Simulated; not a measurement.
# P2Ni2Gd, r2SCAN: a self-consistent calculation at fixed positions

Program: an electronic-structure code (development build), plane waves with its own PAW datasets. The cell is a known structure type with other elements put in, at an estimated volume. It was generated, and needn't be a real material.

## Input

Lengths are in Å, energies in eV and positions fractional. Keys for the starting density, mixing and convergence are left out.

```yaml
crystal:
  lattice:
    - [1.94514278, 3.369086, 0.0]
    - [-1.94514278, 3.369086, 0.0]
    - [0.0, 0.0, 6.24782928]
  atoms:
    - { symbol: P, position: [0.3333, 0.3334, 0.2645] }
    - { symbol: P, position: [0.6667, 0.6666, 0.7355] }
    - { symbol: Ni, position: [0.3333, 0.3334, 0.637] }
    - { symbol: Ni, position: [0.6667, 0.6666, 0.363] }
    - { symbol: Gd, position: [0.0, 0.0, 0.0] }
kpoints:
  mp_grid: { grid: [5, 5, 3], shift: [0.0, 0.0, 0.5] }
magnetization:
  spin_polarized: false
scf:
  occupations: { method: fermi_dirac }
  lower_state_search: standard
hamiltonian:
  pseudopotentials: { kind: paw }
  xc: r2scan
basis:
  ecutwfc: 500
```

## Result

- Free energy: -22551.8155 eV per cell, -4510.3631 eV per atom (its zero depends on the PAW datasets)
- Energy extrapolated to zero smearing: -22551.7186 eV per cell
- Valence electrons: 64
- k-points at the start of the run: 38 (the crystal's symmetry wasn't imposed)
- Spin: not polarised

Electrons near each atom are the smooth valence density's integral over a sphere (radii in Å: P 1.39, Ni 1.38, Gd 1.40). The spheres may overlap, only waves up to 11 Å⁻¹ are summed, and the values aren't ionic charges.

| Atom | Electrons |
|---|---|
| P 1 | 4.85 |
| P 2 | 4.85 |
| Ni 3 | 17.78 |
| Ni 4 | 17.78 |
| Gd 5 | 15.98 |

Long-wave Fourier components of the smooth valence density, as the integral over the cell of the density times exp(-iG·r), in electrons:

| h k l | d, Å | Re | Im |
|---|---|---|---|
| 0 0 1 | 6.248 | -7.04 | 0.00 |
| 0 1 0 | 3.369 | -5.05 | 0.00 |
| 1 0 0 | 3.369 | -5.03 | 0.00 |
| 1 1 0 | 3.369 | -5.03 | 0.00 |
| 0 0 2 | 3.124 | 2.87 | 0.00 |
| 0 1 1 | 2.965 | 34.1 | 0.00 |
| 0 1 -1 | 2.965 | 4.54 | 0.00 |
| 1 0 1 | 2.965 | 34.1 | 0.00 |
| 1 0 -1 | 2.965 | 4.52 | 0.00 |
| 1 1 1 | 2.965 | 4.52 | 0.00 |
| 1 1 -1 | 2.965 | 34.1 | 0.00 |
| 0 1 2 | 2.291 | -9.19 | 0.00 |
| 0 1 -2 | 2.291 | 30.2 | 0.00 |
| 1 0 2 | 2.291 | -9.21 | 0.00 |

This state isn't known to be the ground state. Spin polarisation was switched off, and a magnetic state may lie much lower.
